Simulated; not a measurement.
# Cu2Te2, r2SCAN: a self-consistent calculation at fixed positions

Program: an electronic-structure code (development build), plane waves with its own PAW datasets. The cell is strained, with displaced atoms. It was generated, and needn't be a real material.

## Input

Lengths are in Å, energies in eV and positions fractional. Keys for the starting density, mixing and convergence are left out.

```yaml
crystal:
  lattice:
    - [3.276067, -0.000696, -0.010055]
    - [-0.000902, 4.172713, -0.071352]
    - [-0.022169, -0.121291, 7.071122]
  atoms:
    - { symbol: Cu, position: [0.215734, 0.772948, 0.453304] }
    - { symbol: Cu, position: [0.69842, 0.19444, 0.54642] }
    - { symbol: Te, position: [0.275743, 0.245631, 0.211969] }
    - { symbol: Te, position: [0.741983, 0.756466, 0.771971] }
kpoints:
  mp_grid: { grid: [6, 4, 3], shift: [0.0, 0.0, 0.5] }
magnetization:
  spin_polarized: false
scf:
  occupations: { method: fermi_dirac, width: 0.0331 }
  lower_state_search: "off"
hamiltonian:
  pseudopotentials: { kind: paw }
  xc: r2scan
basis:
  ecutwfc: 500
```

## Result

- Free energy: -27251.9897 eV per cell, -6812.9974 eV per atom (its zero depends on the PAW datasets)
- Energy extrapolated to zero smearing: -27251.9871 eV per cell
- Valence electrons: 70
- k-points at the start of the run: 38
- Spin: not polarised

Electrons near each atom are the smooth valence density's integral over a sphere (radii in Å: Cu 1.40, Te 1.40). The spheres may overlap, only waves up to 11 Å⁻¹ are summed, and the values aren't ionic charges.

| Atom | Electrons |
|---|---|
| Cu 1 | 18.52 |
| Cu 2 | 18.57 |
| Te 3 | 14.01 |
| Te 4 | 14.05 |

Long-wave Fourier components of the smooth valence density, as its integral over the cell times exp(-iG·r), in electrons:

| h k l | d, Å | Re | Im |
|---|---|---|---|
| 0 0 1 | 7.068 | -29.1 | 0.24 |
| 0 1 0 | 4.171 | 8.80 | 0.82 |
| 0 1 -1 | 3.647 | 5.27 | -2.87 |
| 0 1 1 | 3.539 | -19.3 | -0.77 |
| 0 0 2 | 3.534 | 6.26 | -1.96 |
| 1 0 0 | 3.276 | -3.73 | -0.33 |
| 1 0 -1 | 2.979 | 27.3 | 0.74 |
| 1 0 1 | 2.965 | -25.1 | -1.72 |
| 0 1 -2 | 2.743 | 26.3 | 1.48 |
| 0 1 2 | 2.652 | -15.6 | -1.57 |
| 1 -1 0 | 2.577 | -10.1 | -5.19 |
| 1 1 0 | 2.576 | 7.85 | 10.4 |
| 1 1 -1 | 2.440 | -24.1 | -7.44 |
| 1 -1 1 | 2.434 | 23.5 | 3.86 |

This state isn't known to be the ground state.
